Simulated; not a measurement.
# BrLuO4Bi2, PBE: a self-consistent calculation at fixed positions

Program: an electronic-structure code (development build), plane waves with its own PAW datasets. The cell is a known structure type with other elements put in, at an estimated volume. It was generated, and needn't be a real material.

## Input

Lengths are in Å, energies in eV and positions fractional. Keys for the starting density, mixing and convergence are left out.

```yaml
crystal:
  lattice:
    - [3.919115, 0.0, 0.0]
    - [0.0, 3.919115, 0.0]
    - [0.0, 0.0, 9.078175]
  atoms:
    - { symbol: Br, position: [0.0, 0.0, 0.5] }
    - { symbol: Lu, position: [0.0, 0.0, 0.0] }
    - { symbol: O, position: [0.5, 0.0, 0.848] }
    - { symbol: O, position: [0.0, 0.5, 0.848] }
    - { symbol: O, position: [0.5, 0.0, 0.152] }
    - { symbol: O, position: [0.0, 0.5, 0.152] }
    - { symbol: Bi, position: [0.5, 0.5, 0.7193] }
    - { symbol: Bi, position: [0.5, 0.5, 0.2807] }
kpoints:
  mp_grid: { grid: [5, 5, 2], shift: [0.5, 0.5, 0.0] }
magnetization:
  spin_polarized: false
scf:
  occupations: { method: fermi_dirac }
  lower_state_search: "off"
hamiltonian:
  pseudopotentials: { kind: paw }
  xc: pbe
basis:
  ecutwfc: 420
```

## Result

- Free energy: -44583.9726 eV per cell, -5572.9966 eV per atom (its zero depends on the PAW datasets)
- Energy extrapolated to zero smearing: -44583.9725 eV per cell
- Valence electrons: 86
- k-points at the start of the run: 12
- Spin: not polarised

Electrons near each atom are the smooth valence density's integral over a sphere (radii in Å: Br 1.40, Lu 1.40, O 0.95, Bi 1.40). The spheres may overlap, only waves up to 11 Å⁻¹ are summed, and the values aren't ionic charges.

| Atom | Electrons |
|---|---|
| Br 1 | 6.08 |
| Lu 2 | 22.82 |
| O 3 | 5.66 |
| O 4 | 5.66 |
| O 5 | 5.66 |
| O 6 | 5.66 |
| Bi 7 | 12.67 |
| Bi 8 | 12.67 |

Long-wave Fourier components of the smooth valence density, as its integral over the cell times exp(-iG·r), in electrons:

| h k l | d, Å | Re | Im |
|---|---|---|---|
| 0 0 1 | 9.078 | 25.6 | 0.00 |
| 0 0 2 | 4.539 | -1.80 | 0.00 |
| 0 1 0 | 3.919 | 4.15 | 0.00 |
| 1 0 0 | 3.919 | 4.15 | 0.00 |
| 0 1 1 | 3.598 | 18.7 | 0.00 |
| 0 1 -1 | 3.598 | 18.7 | 0.00 |
| 1 0 1 | 3.598 | 18.7 | 0.00 |
| 1 0 -1 | 3.598 | 18.7 | 0.00 |
| 0 0 3 | 3.026 | 5.53 | 0.00 |
| 0 1 2 | 2.966 | 34.2 | 0.00 |
| 0 1 -2 | 2.966 | 34.2 | 0.00 |
| 1 0 2 | 2.966 | 34.2 | 0.00 |
| 1 0 -2 | 2.966 | 34.2 | 0.00 |
| 1 1 0 | 2.771 | 16.0 | 0.00 |

This state isn't known to be the ground state.
